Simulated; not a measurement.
# Ir3B4Cu4, a composed functional: a self-consistent calculation at fixed positions

Program: an electronic-structure code (development build), plane waves with its own PAW datasets. The cell is a crystal's, with a point defect. It was generated, and needn't be a real material.

## Input

Lengths are in Å, energies in eV and positions fractional. Keys for the starting density, mixing and convergence are left out.

```yaml
crystal:
  lattice:
    - [0.063916, 4.296112, 3.052755]
    - [0.00916, -4.426854, 3.228772]
    - [5.081614, 0.096623, -3.084612]
  atoms:
    - { symbol: Ir, position: [0.638793, 0.621112, 0.278178] }
    - { symbol: Ir, position: [0.349399, 0.389866, 0.737569] }
    - { symbol: Ir, position: [0.111481, 0.556183, 0.195889] }
    - { symbol: B, position: [0.702065, 0.324692, 0.969445] }
    - { symbol: B, position: [0.338749, 0.730247, 0.040487] }
    - { symbol: B, position: [0.4762, 0.601105, 0.521373] }
    - { symbol: B, position: [0.068961, 0.951155, 0.464464] }
    - { symbol: Cu, position: [0.871153, 0.566542, 0.739192] }
    - { symbol: Cu, position: [0.817478, 0.124481, 0.270315] }
    - { symbol: Cu, position: [0.875018, 0.040147, 0.769694] }
    - { symbol: Cu, position: [0.297972, 0.126186, 0.240763] }
kpoints:
  mp_grid: { grid: [4, 4, 4], shift: [0.5, 0.0, 0.0] }
magnetization:
  spin_polarized: false
scf:
  occupations: { method: cold, width: 0.015 }
  lower_state_search: "off"
hamiltonian:
  pseudopotentials: { kind: paw }
  xc: { exchange: slater, correlation: pbe }
basis:
  ecutwfc: 420
```

## Result

- Free energy: -61397.2703 eV per cell, -5581.5700 eV per atom (its zero depends on the PAW datasets)
- Energy extrapolated to zero smearing: -61397.2702 eV per cell
- Valence electrons: 139
- k-points at the start of the run: 32
- Spin: not polarised

Electrons near each atom are the smooth valence density's integral over a sphere (radii in Å: Ir 1.40, B 1.15, Cu 1.40). The spheres may overlap, only waves up to 11 Å⁻¹ are summed, and the values aren't ionic charges.

| Atom | Electrons |
|---|---|
| Ir 1 | 16.59 |
| Ir 2 | 16.24 |
| Ir 3 | 16.62 |
| B 4 | 3.10 |
| B 5 | 3.19 |
| B 6 | 3.32 |
| B 7 | 2.88 |
| Cu 8 | 18.62 |
| Cu 9 | 18.64 |
| Cu 10 | 18.60 |
| Cu 11 | 18.67 |

Long-wave Fourier components of the smooth valence density, as its integral over the cell times exp(-iG·r), in electrons:

| h k l | d, Å | Re | Im |
|---|---|---|---|
| 0 0 1 | 5.117 | 0.80 | -13.2 |
| 0 1 0 | 4.654 | -8.86 | -13.7 |
| 0 1 -1 | 4.612 | 2.61 | 11.2 |
| 1 0 0 | 4.537 | 17.2 | 13.0 |
| 1 0 -1 | 4.445 | 16.4 | -16.5 |
| 1 -1 0 | 4.358 | 17.9 | 5.74 |
| 1 -1 1 | 3.340 | -6.43 | 11.2 |
| 1 -1 -1 | 3.297 | -9.79 | -9.03 |
| 1 1 -1 | 3.138 | 13.8 | 1.27 |
| 0 1 1 | 2.866 | -6.45 | -12.5 |
| 1 0 1 | 2.852 | -9.67 | 7.65 |
| 0 1 -2 | 2.837 | -3.24 | 4.34 |
| 1 0 -2 | 2.784 | -2.32 | -12.1 |
| 1 1 0 | 2.703 | -1.77 | 6.71 |

This state isn't known to be the ground state.
